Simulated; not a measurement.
# Ti4Be4O12, PBE +U: a self-consistent calculation at fixed positions

Program: an electronic-structure code (development build), plane waves with its own PAW datasets. The cell is a known structure type with other elements put in, at an estimated volume. It was generated, and needn't be a real material.

## Input

Lengths are in Å, energies in eV and positions fractional. Keys for the starting density, mixing and convergence are left out.

```yaml
crystal:
  lattice:
    - [0.0, 7.70710593, 0.0]
    - [4.4497032, 0.0, 0.0]
    - [-2.2248516, 1.28451436, 4.3270942]
  atoms:
    - { symbol: Ti, position: [0.0, 0.0, 0.0] }
    - { symbol: Ti, position: [0.5, 0.5, 0.0] }
    - { symbol: Ti, position: [0.25, 0.25, 0.5] }
    - { symbol: Ti, position: [0.75, 0.75, 0.5] }
    - { symbol: Be, position: [0.375, 0.875, 0.75] }
    - { symbol: Be, position: [0.875, 0.375, 0.75] }
    - { symbol: Be, position: [0.125, 0.625, 0.25] }
    - { symbol: Be, position: [0.625, 0.125, 0.25] }
    - { symbol: O, position: [0.375, 0.1635, 0.75] }
    - { symbol: O, position: [0.875, 0.6635, 0.75] }
    - { symbol: O, position: [0.01925, 0.23075, 0.75] }
    - { symbol: O, position: [0.51925, 0.73075, 0.75] }
    - { symbol: O, position: [0.23075, 0.73075, 0.75] }
    - { symbol: O, position: [0.73075, 0.23075, 0.75] }
    - { symbol: O, position: [0.125, 0.3365, 0.25] }
    - { symbol: O, position: [0.625, 0.8365, 0.25] }
    - { symbol: O, position: [0.48075, 0.26925, 0.25] }
    - { symbol: O, position: [0.98075, 0.76925, 0.25] }
    - { symbol: O, position: [0.26925, 0.76925, 0.25] }
    - { symbol: O, position: [0.76925, 0.26925, 0.25] }
kpoints:
  mp_grid: { grid: [3, 5, 4], shift: [0.5, 0.5, 0.0] }
magnetization:
  spin_polarized: true
scf:
  occupations: { method: fermi_dirac, width: 0.0528 }
hamiltonian:
  pseudopotentials: { kind: paw }
  xc: pbe
  hubbard:
    projectors: all-electron-ortho-atomic
    sites: [{ species: Ti, l: d, u_eff: 2.87 }]
total_charge: -1
basis:
  ecutwfc: 420
```

## Result

- Free energy: -17163.8474 eV per cell, -858.1924 eV per atom (its zero depends on the PAW datasets)
- Energy extrapolated to zero smearing: -17163.8328 eV per cell
- Valence electrons: 129
- k-points at the start of the run: 31 (the crystal's symmetry wasn't imposed)
- Spin: collinear
- Total spin moment of the cell: about 1.0 μB

Electrons near each atom are the smooth valence density's integral over a sphere (radii in Å: Ti 1.40, Be 1.31, O 0.95). The spheres may overlap, only waves up to 11 Å⁻¹ are summed, and the values aren't ionic charges. The spin moments are the program's own, from other spheres that don't overlap.

| Atom | Electrons | Spin moment, μB |
|---|---|---|
| Ti 1 | 12.34 | 0.20 |
| Ti 2 | 12.34 | 0.20 |
| Ti 3 | 12.34 | 0.20 |
| Ti 4 | 12.34 | 0.20 |
| Be 5 | 9.27 | 0.00 |
| Be 6 | 9.27 | 0.00 |
| Be 7 | 9.27 | 0.00 |
| Be 8 | 9.27 | 0.00 |
| O 9 | 6.07 | -0.02 |
| O 10 | 6.07 | -0.02 |
| O 11 | 6.07 | -0.01 |
| O 12 | 6.07 | -0.01 |
| O 13 | 6.07 | -0.01 |
| O 14 | 6.07 | -0.01 |
| O 15 | 6.07 | -0.02 |
| O 16 | 6.07 | -0.02 |
| O 17 | 6.07 | -0.01 |
| O 18 | 6.07 | -0.01 |
| O 19 | 6.07 | -0.01 |
| O 20 | 6.07 | -0.01 |

Long-wave Fourier components of the smooth valence density, as its integral over the cell times exp(-iG·r), in electrons:

| h k l | d, Å | Re | Im |
|---|---|---|---|
| 1 1 0 | 3.694 | -0.03 | 0.00 |
| 1 -1 1 | 3.694 | 0.03 | 0.00 |
| 1 1 -1 | 3.314 | 17.7 | 0.00 |
| 1 -1 0 | 3.314 | 17.7 | 0.00 |
| 2 0 1 | 3.314 | 17.7 | 0.00 |
| 2 0 -1 | 2.482 | 34.2 | 0.00 |
| 1 1 1 | 2.482 | 34.4 | 0.00 |
| 1 -1 2 | 2.482 | 34.4 | 0.00 |
| 0 2 -1 | 2.225 | 3.35 | 0.00 |
| 3 1 0 | 2.225 | 3.28 | 0.00 |
| 3 -1 1 | 2.225 | 3.28 | 0.00 |
| 0 0 2 | 2.163 | -21.7 | 0.00 |
| 0 2 0 | 1.979 | -29.9 | 0.00 |
| 0 2 -2 | 1.979 | 29.9 | 0.00 |

This state isn't known to be the ground state.
